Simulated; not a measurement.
# BrO2H2, revPBE: a self-consistent calculation at fixed positions

Program: an electronic-structure code (development build), plane waves with its own PAW datasets. The system is an isolated atom, molecule or cluster in a periodic box.

## Input

Lengths are in Å, energies in eV and positions fractional. Keys for the starting density, mixing and convergence are left out.

```yaml
crystal:
  lattice:
    - [12.03606, 0.0, 0.0]
    - [0.0, 11.89963, 0.0]
    - [0.0, 0.0, 10.568298]
  atoms:
    - { symbol: Br, position: [0.474670066, 0.536153926, 0.526677846] }
    - { symbol: O, position: [0.364585395, 0.443775704, 0.584779693] }
    - { symbol: H, position: [0.368333154, 0.368765395, 0.556435493] }
    - { symbol: O, position: [0.587809522, 0.631234605, 0.470866285] }
    - { symbol: H, position: [0.635414605, 0.591239511, 0.415220307] }
kpoints:
  mp_grid: { grid: [1, 1, 1], shift: [0.0, 0.0, 0.0] }
magnetization:
  spin_polarized: false
scf:
  occupations: { method: fermi_dirac, width: 0.0421 }
  lower_state_search: "off"
hamiltonian:
  pseudopotentials: { kind: paw }
  xc: revpbe
total_charge: -1
basis:
  ecutwfc: 420
```

## Result

- Free energy: -3956.9428 eV per cell, -791.3886 eV per atom (its zero depends on the PAW datasets)
- Energy extrapolated to zero smearing: -3956.9428 eV per cell
- Valence electrons: 22
- k-points at the start of the run: 1
- Spin: not polarised

Electrons near each atom are the smooth valence density's integral over a sphere (radii in Å: Br 1.40, O 0.95, H 0.66). The spheres may overlap, only waves up to 11 Å⁻¹ are summed, and the values aren't ionic charges.

| Atom | Electrons |
|---|---|
| Br 1 | 6.74 |
| O 2 | 5.91 |
| H 3 | 1.14 |
| O 4 | 5.88 |
| H 5 | 1.12 |

Long-wave Fourier components of the smooth valence density, as its integral over the cell times exp(-iG·r), in electrons:

| h k l | d, Å | Re | Im |
|---|---|---|---|
| 1 0 0 | 12.036 | -17.4 | -2.50 |
| 0 1 0 | 11.900 | -18.1 | 3.88 |
| 0 0 1 | 10.568 | -19.6 | 3.06 |
| 1 1 0 | 8.462 | 9.76 | -0.70 |
| 1 -1 0 | 8.462 | 18.8 | 6.89 |
| 1 0 1 | 7.941 | 19.2 | -0.25 |
| 1 0 -1 | 7.941 | 12.0 | 3.82 |
| 0 1 1 | 7.902 | 18.2 | -6.95 |
| 0 1 -1 | 7.902 | 14.0 | -0.79 |
| 1 1 1 | 6.606 | -13.2 | 3.07 |
| 1 1 -1 | 6.606 | -4.25 | -0.45 |
| 1 -1 1 | 6.606 | -18.4 | -3.65 |
| 1 -1 -1 | 6.606 | -15.3 | -8.55 |
| 2 0 0 | 6.018 | 7.01 | 2.25 |

This state isn't known to be the ground state.
